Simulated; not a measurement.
# NdBaFe2Pd5PbO3Zr, r2SCAN: a self-consistent calculation at fixed positions

Program: an electronic-structure code (development build), plane waves with its own PAW datasets. The cell is a stack of two films. It was generated, and needn't be a real material.

## Input

Lengths are in Å, energies in eV and positions fractional. Keys for the starting density, mixing and convergence are left out.

```yaml
crystal:
  lattice:
    - [4.269858, -0.154738, -0.060886]
    - [-0.155228, 4.142202, -0.020655]
    - [-0.189751, -0.064166, 12.963414]
  atoms:
    - { symbol: Nd, position: [0.910426, 0.175652, 0.063776] }
    - { symbol: Ba, position: [0.913144, 0.168199, 0.386987] }
    - { symbol: Fe, position: [0.414883, 0.681701, 0.554117] }
    - { symbol: Fe, position: [0.417854, 0.668407, 0.218982] }
    - { symbol: Pd, position: [0.415243, 0.672937, 0.388357] }
    - { symbol: Pd, position: [0.417482, 0.165194, 0.58591] }
    - { symbol: Pd, position: [0.416898, 0.177314, 0.189944] }
    - { symbol: Pd, position: [0.920169, 0.669876, 0.588257] }
    - { symbol: Pd, position: [0.900787, 0.669534, 0.193172] }
    - { symbol: Pb, position: [0.772652, 0.228393, 0.731781] }
    - { symbol: O, position: [0.264204, 0.706468, 0.741849] }
    - { symbol: O, position: [0.263947, 0.185682, 0.889936] }
    - { symbol: O, position: [0.764774, 0.692797, 0.889726] }
    - { symbol: Zr, position: [0.26828, 0.694536, 0.894639] }
kpoints:
  mp_grid: { grid: [4, 4, 2], shift: [0.5, 0.0, 0.0] }
magnetization:
  spin_polarized: false
scf:
  occupations: { method: fermi_dirac, width: 0.0149 }
  lower_state_search: standard
hamiltonian:
  pseudopotentials: { kind: paw }
  xc: r2scan
basis:
  ecutwfc: 500
```

## Result

- Free energy: -75023.7673 eV per cell, -5358.8405 eV per atom (its zero depends on the PAW datasets)
- Energy extrapolated to zero smearing: -75023.7522 eV per cell
- Valence electrons: 190
- k-points at the start of the run: 16
- Spin: not polarised

Electrons near each atom are the smooth valence density's integral over a sphere (radii in Å: Nd 1.40, Ba 1.40, Fe 1.40, Pd 1.40, Pb 1.40, O 0.95, Zr 1.40). The spheres may overlap, only waves up to 11 Å⁻¹ are summed, and the values aren't ionic charges.

| Atom | Electrons |
|---|---|
| Nd 1 | 11.71 |
| Ba 2 | 7.53 |
| Fe 3 | 17.39 |
| Fe 4 | 17.46 |
| Pd 5 | 17.81 |
| Pd 6 | 17.98 |
| Pd 7 | 18.01 |
| Pd 8 | 17.70 |
| Pd 9 | 17.93 |
| Pb 10 | 12.04 |
| O 11 | 5.64 |
| O 12 | 5.74 |
| O 13 | 5.68 |
| Zr 14 | 10.38 |

Long-wave Fourier components of the smooth valence density, as its integral over the cell times exp(-iG·r), in electrons:

| h k l | d, Å | Re | Im |
|---|---|---|---|
| 0 0 1 | 12.959 | -21.0 | -13.4 |
| 0 0 2 | 6.479 | -12.3 | -32.6 |
| 0 0 3 | 4.320 | -29.0 | 40.5 |
| 1 0 0 | 4.260 | -23.6 | -15.3 |
| 0 1 0 | 4.134 | -14.7 | 26.2 |
| 1 0 -1 | 4.082 | 23.4 | -4.20 |
| 1 0 1 | 4.012 | 16.3 | 17.0 |
| 0 1 -1 | 3.951 | -0.50 | -20.7 |
| 0 1 1 | 3.925 | 16.7 | -11.4 |
| 1 0 -2 | 3.608 | -5.59 | -1.81 |
| 1 0 2 | 3.512 | 13.5 | -5.07 |
| 0 1 -2 | 3.503 | 13.3 | 3.09 |
| 0 1 2 | 3.467 | -5.43 | -2.84 |
| 0 0 4 | 3.240 | -19.3 | 10.1 |

This state isn't known to be the ground state.
